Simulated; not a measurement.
# MgAlSb5, r2SCAN: a self-consistent calculation at fixed positions

Program: an electronic-structure code (development build), plane waves with its own PAW datasets. The cell is a known structure type with other elements put in, at an estimated volume, with no exact symmetry. It was generated, and needn't be a real material.

## Input

Lengths are in Å, energies in eV and positions fractional. Keys for the starting density, mixing and convergence are left out.

```yaml
crystal:
  lattice:
    - [0.0974953, -0.00592858, 4.51768022]
    - [4.7724623, -3.98406731, 2.36396219]
    - [4.48374547, 3.75708592, -2.16396362]
  atoms:
    - { symbol: Mg, position: [0.982514, 0.033726, 0.960513] }
    - { symbol: Al, position: [0.977896, 0.512131, 0.511432] }
    - { symbol: Sb, position: [0.050146, 0.718347, 0.748887] }
    - { symbol: Sb, position: [0.973899, 0.257972, 0.241855] }
    - { symbol: Sb, position: [0.443881, 0.495431, 0.460834] }
    - { symbol: Sb, position: [0.749923, 0.787431, 0.252672] }
    - { symbol: Sb, position: [0.166837, 0.229603, 0.753571] }
kpoints:
  mp_grid: { grid: [5, 3, 3], shift: [0.5, 0.5, 0.0] }
magnetization:
  spin_polarized: false
scf:
  occupations: { method: fermi_dirac }
  lower_state_search: "off"
hamiltonian:
  pseudopotentials: { kind: paw }
  xc: r2scan
basis:
  ecutwfc: 500
```

## Result

- Free energy: -34947.8016 eV per cell, -4992.5431 eV per atom (its zero depends on the PAW datasets)
- Energy extrapolated to zero smearing: -34947.7356 eV per cell
- Valence electrons: 88
- k-points at the start of the run: 23
- Spin: not polarised

Electrons near each atom are the smooth valence density's integral over a sphere (radii in Å: Mg 1.40, Al 1.40, Sb 1.40). The spheres may overlap, only waves up to 11 Å⁻¹ are summed, and the values aren't ionic charges.

| Atom | Electrons |
|---|---|
| Mg 1 | 9.58 |
| Al 2 | 4.80 |
| Sb 3 | 13.51 |
| Sb 4 | 13.33 |
| Sb 5 | 13.54 |
| Sb 6 | 13.44 |
| Sb 7 | 13.58 |

Long-wave Fourier components of the smooth valence density, as its integral over the cell times exp(-iG·r), in electrons:

| h k l | d, Å | Re | Im |
|---|---|---|---|
| 0 1 0 | 6.077 | -4.74 | -2.60 |
| 0 0 1 | 5.790 | -5.10 | -0.73 |
| 0 1 1 | 4.621 | 20.9 | -0.89 |
| 1 1 0 | 4.127 | -0.13 | -0.99 |
| 1 0 -1 | 3.989 | -7.42 | -5.53 |
| 1 1 -1 | 3.900 | 10.4 | -6.73 |
| 1 0 0 | 3.896 | 25.1 | -2.83 |
| 0 1 -1 | 3.864 | 18.8 | -4.15 |
| 1 2 0 | 3.076 | -29.4 | -8.85 |
| 0 2 0 | 3.039 | -17.8 | -3.37 |
| 1 1 1 | 2.997 | -9.59 | -3.37 |
| 1 -1 -1 | 2.961 | -16.0 | 3.39 |
| 0 2 1 | 2.911 | 7.83 | -3.82 |
| 0 0 2 | 2.895 | -20.2 | 7.01 |

This state isn't known to be the ground state.
